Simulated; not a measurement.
# KBa2SbO6, PBE: a self-consistent calculation at fixed positions

Program: an electronic-structure code (development build), plane waves with its own PAW datasets. The cell is a known structure type with other elements put in, then strained and with its atoms displaced. It was generated, and needn't be a real material.

## Input

Lengths are in Å, energies in eV and positions fractional. Keys for the starting density, mixing and convergence are left out.

```yaml
crystal:
  lattice:
    - [-0.000921, 4.160617, 4.248063]
    - [4.108111, 0.074344, 4.172798]
    - [4.178054, 4.155296, 0.004401]
  atoms:
    - { symbol: K, position: [0.504114, 0.508047, 0.503009] }
    - { symbol: Ba, position: [0.267473, 0.243514, 0.245663] }
    - { symbol: Ba, position: [0.756597, 0.741617, 0.758656] }
    - { symbol: Sb, position: [0.998226, 0.005725, 0.997725] }
    - { symbol: O, position: [0.767585, 0.232373, 0.240897] }
    - { symbol: O, position: [0.246038, 0.769195, 0.231162] }
    - { symbol: O, position: [0.244239, 0.764295, 0.770696] }
    - { symbol: O, position: [0.760457, 0.23572, 0.762293] }
    - { symbol: O, position: [0.222864, 0.252015, 0.768774] }
    - { symbol: O, position: [0.774347, 0.7606, 0.233118] }
kpoints:
  mp_grid: { grid: [4, 4, 4], shift: [0.5, 0.5, 0.5] }
magnetization:
  spin_polarized: false
scf:
  occupations: { method: fermi_dirac }
  lower_state_search: "off"
hamiltonian:
  pseudopotentials: { kind: paw }
  xc: pbe
basis:
  ecutwfc: 420
```

## Result

- Free energy: -23326.3409 eV per cell, -2332.6341 eV per atom (its zero depends on the PAW datasets)
- Energy extrapolated to zero smearing: -23326.1662 eV per cell
- Valence electrons: 80
- k-points at the start of the run: 32
- Spin: not polarised

Electrons near each atom are the smooth valence density's integral over a sphere (radii in Å: K 1.40, Ba 1.40, Sb 1.40, O 0.95). The spheres may overlap, only waves up to 11 Å⁻¹ are summed, and the values aren't ionic charges.

| Atom | Electrons |
|---|---|
| K 1 | 8.54 |
| Ba 2 | 7.37 |
| Ba 3 | 7.37 |
| Sb 4 | 14.27 |
| O 5 | 5.66 |
| O 6 | 5.63 |
| O 7 | 5.67 |
| O 8 | 5.67 |
| O 9 | 5.64 |
| O 10 | 5.66 |

Long-wave Fourier components of the smooth valence density, as its integral over the cell times exp(-iG·r), in electrons:

| h k l | d, Å | Re | Im |
|---|---|---|---|
| 1 1 1 | 4.830 | 7.17 | 0.43 |
| 1 0 0 | 4.830 | 7.22 | 0.33 |
| 0 0 1 | 4.823 | 8.41 | 0.28 |
| 0 1 0 | 4.716 | 6.98 | -0.09 |
| 1 1 0 | 4.207 | 17.1 | -0.79 |
| 0 1 1 | 4.143 | 17.0 | -1.20 |
| 1 0 1 | 4.120 | 17.0 | 0.21 |
| 1 0 -1 | 2.978 | 11.9 | -0.97 |
| 2 1 1 | 2.972 | 11.7 | -1.73 |
| 1 1 2 | 2.946 | 11.6 | -0.46 |
| 1 2 1 | 2.927 | 11.4 | -0.23 |
| 0 1 -1 | 2.916 | 11.4 | 0.82 |
| 1 -1 0 | 2.897 | 11.1 | 0.64 |
| 2 1 0 | 2.550 | 1.21 | 0.34 |

This state isn't known to be the ground state.
